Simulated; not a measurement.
# Tm4InGe4Ni2, LDA: a self-consistent calculation at fixed positions

Program: an electronic-structure code (development build), plane waves with its own PAW datasets. The cell is strained, with displaced atoms. It was generated, and needn't be a real material.

## Input

Lengths are in Å, energies in eV and positions fractional. Keys for the starting density, mixing and convergence are left out.

```yaml
crystal:
  lattice:
    - [-0.044454, 4.240045, 0.054192]
    - [7.790319, -2.201232, 0.11484]
    - [2.126448, -0.109001, -6.604357]
  atoms:
    - { symbol: Tm, position: [0.407381, 0.822094, 0.391926] }
    - { symbol: Tm, position: [0.591745, 0.181804, 0.60918] }
    - { symbol: Tm, position: [0.341313, 0.688012, 0.94508] }
    - { symbol: Tm, position: [0.651528, 0.308736, 0.06845] }
    - { symbol: In, position: [0.002995, 0.999739, 0.99999] }
    - { symbol: Ge, position: [0.204125, 0.405589, 0.738976] }
    - { symbol: Ge, position: [0.796314, 0.595626, 0.261278] }
    - { symbol: Ge, position: [0.060736, 0.132331, 0.333515] }
    - { symbol: Ge, position: [0.942071, 0.869638, 0.665017] }
    - { symbol: Ni, position: [0.216375, 0.436884, 0.355393] }
    - { symbol: Ni, position: [0.780545, 0.563776, 0.646214] }
kpoints:
  mp_grid: { grid: [5, 3, 3], shift: [0.0, 0.5, 0.5] }
magnetization:
  spin_polarized: false
scf:
  occupations: { method: fermi_dirac }
  lower_state_search: "off"
hamiltonian:
  pseudopotentials: { kind: paw }
  xc: lda
basis:
  ecutwfc: 420
```

## Result

- Free energy: -84603.4907 eV per cell, -7691.2264 eV per atom (its zero depends on the PAW datasets)
- Energy extrapolated to zero smearing: -84602.7256 eV per cell
- Valence electrons: 197
- k-points at the start of the run: 23
- Spin: not polarised

Electrons near each atom are the smooth valence density's integral over a sphere (radii in Å: Tm 1.40, In 1.40, Ge 1.40, Ni 1.38). The spheres may overlap, only waves up to 11 Å⁻¹ are summed, and the values aren't ionic charges.

| Atom | Electrons |
|---|---|
| Tm 1 | 20.93 |
| Tm 2 | 20.92 |
| Tm 3 | 20.92 |
| Tm 4 | 20.93 |
| In 5 | 11.50 |
| Ge 6 | 13.09 |
| Ge 7 | 13.10 |
| Ge 8 | 13.18 |
| Ge 9 | 13.15 |
| Ni 10 | 17.75 |
| Ni 11 | 17.72 |

Long-wave Fourier components of the smooth valence density, as its integral over the cell times exp(-iG·r), in electrons:

| h k l | d, Å | Re | Im |
|---|---|---|---|
| 0 1 0 | 7.437 | -21.3 | -0.33 |
| 0 0 1 | 6.640 | -17.8 | -1.49 |
| 0 1 1 | 5.866 | -8.00 | 0.69 |
| 0 1 -1 | 4.367 | -1.28 | 0.37 |
| 1 -1 0 | 4.089 | -9.18 | -0.88 |
| 1 0 0 | 4.063 | -8.16 | -0.86 |
| 0 2 1 | 3.737 | -5.38 | -0.34 |
| 0 2 0 | 3.719 | -11.9 | -0.08 |
| 1 -1 -1 | 3.657 | -11.3 | -0.62 |
| 1 0 1 | 3.552 | -11.1 | -0.12 |
| 0 1 2 | 3.422 | -9.89 | 2.58 |
| 1 0 -1 | 3.386 | 9.24 | -1.44 |
| 1 -1 1 | 3.330 | 10.9 | 1.14 |
| 0 0 2 | 3.320 | 1.06 | -2.06 |

This state isn't known to be the ground state.
